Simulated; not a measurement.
# Ge8Pr4, PBE: a self-consistent calculation at fixed positions

Program: an electronic-structure code (development build), plane waves with its own PAW datasets. The cell is a known structure type with other elements put in, at an estimated volume. It was generated, and needn't be a real material.

## Input

Lengths are in Å, energies in eV and positions fractional. Keys for the starting density, mixing and convergence are left out.

```yaml
crystal:
  lattice:
    - [6.24631003, -7.95985842, 0.0]
    - [2.08210267, 7.95985842, 0.0]
    - [0.0, 0.0, -4.08583068]
  atoms:
    - { symbol: Ge, position: [0.27995, 0.16015, 0.75] }
    - { symbol: Ge, position: [0.77995, 0.66015, 0.75] }
    - { symbol: Ge, position: [0.22005, 0.33985, 0.25] }
    - { symbol: Ge, position: [0.72005, 0.83985, 0.25] }
    - { symbol: Ge, position: [0.1254, 0.6238, 0.75] }
    - { symbol: Ge, position: [0.6254, 0.1238, 0.75] }
    - { symbol: Ge, position: [0.3746, 0.8762, 0.25] }
    - { symbol: Ge, position: [0.8746, 0.3762, 0.25] }
    - { symbol: Pr, position: [0.4483, 0.6551, 0.75] }
    - { symbol: Pr, position: [0.9483, 0.1551, 0.75] }
    - { symbol: Pr, position: [0.0517, 0.8449, 0.25] }
    - { symbol: Pr, position: [0.5517, 0.3449, 0.25] }
kpoints:
  mp_grid: { grid: [3, 3, 5], shift: [0.0, 0.5, 0.0] }
magnetization:
  spin_polarized: true
scf:
  occupations: { method: fermi_dirac }
hamiltonian:
  pseudopotentials: { kind: paw }
  xc: pbe
basis:
  ecutwfc: 420
```

## Result

- Free energy: -62104.6742 eV per cell, -5175.3895 eV per atom (its zero depends on the PAW datasets)
- Energy extrapolated to zero smearing: -62104.2893 eV per cell
- Valence electrons: 164
- k-points at the start of the run: 23 (the crystal's symmetry wasn't imposed)
- Spin: collinear
- Total spin moment of the cell: about 0.0 μB

Electrons near each atom are the smooth valence density's integral over a sphere (radii in Å: Ge 1.40, Pr 1.40). The spheres may overlap, only waves up to 11 Å⁻¹ are summed, and the values aren't ionic charges. The spin moments are the program's own, from other spheres that don't overlap.

| Atom | Electrons | Spin moment, μB |
|---|---|---|
| Ge 1 | 12.91 | 0.00 |
| Ge 2 | 12.91 | 0.00 |
| Ge 3 | 12.91 | 0.00 |
| Ge 4 | 12.91 | 0.00 |
| Ge 5 | 12.75 | 0.01 |
| Ge 6 | 12.75 | -0.01 |
| Ge 7 | 12.75 | -0.01 |
| Ge 8 | 12.75 | 0.01 |
| Pr 9 | 10.51 | 1.92 |
| Pr 10 | 10.51 | -1.92 |
| Pr 11 | 10.51 | -1.92 |
| Pr 12 | 10.51 | 1.92 |

Long-wave Fourier components of the smooth valence density, as the integral over the cell of the density times exp(-iG·r), in electrons:

| h k l | d, Å | Re | Im |
|---|---|---|---|
| 1 -1 0 | 7.960 | -2.02 | 0.00 |
| 2 0 0 | 4.029 | -16.7 | 0.00 |
| 1 1 0 | 4.029 | -16.7 | 0.00 |
| 2 -2 0 | 3.980 | 20.4 | 0.00 |
| 1 -1 1 | 3.635 | 1.62 | 0.00 |
| 1 -1 -1 | 3.635 | -1.62 | 0.00 |
| 3 -1 0 | 3.276 | -25.9 | 0.00 |
| 0 2 0 | 3.276 | -25.9 | 0.00 |
| 2 0 1 | 2.869 | 11.3 | 0.00 |
| 2 0 -1 | 2.869 | -11.3 | 0.00 |
| 1 1 1 | 2.869 | -11.3 | 0.00 |
| 1 1 -1 | 2.869 | 11.3 | 0.00 |
| 2 -2 1 | 2.851 | 27.7 | 0.00 |
| 2 -2 -1 | 2.851 | -27.7 | 0.00 |

This state isn't known to be the ground state. An open f shell has many self-consistent states, and a run often ends in a higher one.
